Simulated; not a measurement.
# S6ZnPt, PBE with spin-orbit coupling: a self-consistent calculation at fixed positions

Program: an electronic-structure code (development build), plane waves with its own PAW datasets. The cell is a known structure type with other elements put in, then strained and with its atoms displaced. It was generated, and needn't be a real material.

## Input

Lengths are in Å, energies in eV and positions fractional. Keys for the starting density, mixing and convergence are left out.

```yaml
crystal:
  lattice:
    - [6.062194, -0.004356, 0.145951]
    - [-3.03487, 5.143617, 0.004909]
    - [-2.893352, 1.801642, 5.425237]
  atoms:
    - { symbol: S, position: [0.258894, 0.093774, 0.809983] }
    - { symbol: S, position: [0.917522, 0.386652, 0.782447] }
    - { symbol: S, position: [0.608393, 0.726891, 0.786614] }
    - { symbol: S, position: [0.75642, 0.90808, 0.238964] }
    - { symbol: S, position: [0.080527, 0.660297, 0.196147] }
    - { symbol: S, position: [0.392002, 0.272032, 0.209323] }
    - { symbol: Zn, position: [0.50022, 0.52224, 0.49258] }
    - { symbol: Pt, position: [0.991928, 0.994646, 0.997803] }
kpoints:
  mp_grid: { grid: [4, 4, 4], shift: [0.0, 0.5, 0.0] }
magnetization:
  noncollinear: true
  spin_orbit: true
scf:
  occupations: { method: gaussian, width: 0.2376 }
hamiltonian:
  pseudopotentials: { kind: paw_fr }
  xc: pbe
basis:
  ecutwfc: 420
```

## Result

- Free energy: -21283.4747 eV per cell, -2660.4343 eV per atom (its zero depends on the PAW datasets)
- Energy extrapolated to zero smearing: -21283.3453 eV per cell
- Valence electrons: 66
- k-points at the start of the run: 32
- Spin: spinor wavefunctions, with every site's spin moment under 0.01 μB

Electrons near each atom are the smooth valence density's integral over a sphere (radii in Å: S 1.32, Zn 1.40, Pt 1.40). The spheres may overlap, only waves up to 11 Å⁻¹ are summed, and the values aren't ionic charges.

| Atom | Electrons |
|---|---|
| S 1 | 5.39 |
| S 2 | 5.17 |
| S 3 | 5.17 |
| S 4 | 5.27 |
| S 5 | 5.60 |
| S 6 | 5.09 |
| Zn 7 | 11.24 |
| Pt 8 | 18.02 |

Long-wave Fourier components of the smooth valence density, as its integral over the cell times exp(-iG·r), in electrons:

| h k l | d, Å | Re | Im |
|---|---|---|---|
| 0 0 1 | 5.465 | 11.3 | -0.39 |
| 1 0 0 | 5.053 | 5.13 | 0.87 |
| 1 -1 -1 | 4.939 | 6.25 | -1.59 |
| 0 1 0 | 4.862 | 4.82 | 2.70 |
| 1 -1 0 | 4.460 | 26.4 | 0.25 |
| 0 1 1 | 4.416 | 25.7 | -1.71 |
| 1 0 -1 | 4.287 | 24.5 | -1.19 |
| 1 0 1 | 3.317 | 19.9 | -0.19 |
| 1 -1 -2 | 3.183 | 18.9 | -0.88 |
| 0 1 -1 | 3.158 | 17.9 | -0.61 |
| 2 -1 -1 | 3.028 | 11.8 | 0.89 |
| 1 -2 -1 | 2.986 | 10.7 | 0.58 |
| 1 1 0 | 2.979 | 12.6 | -0.02 |
| 1 -1 1 | 2.812 | 1.52 | -2.62 |

This state isn't known to be the ground state.
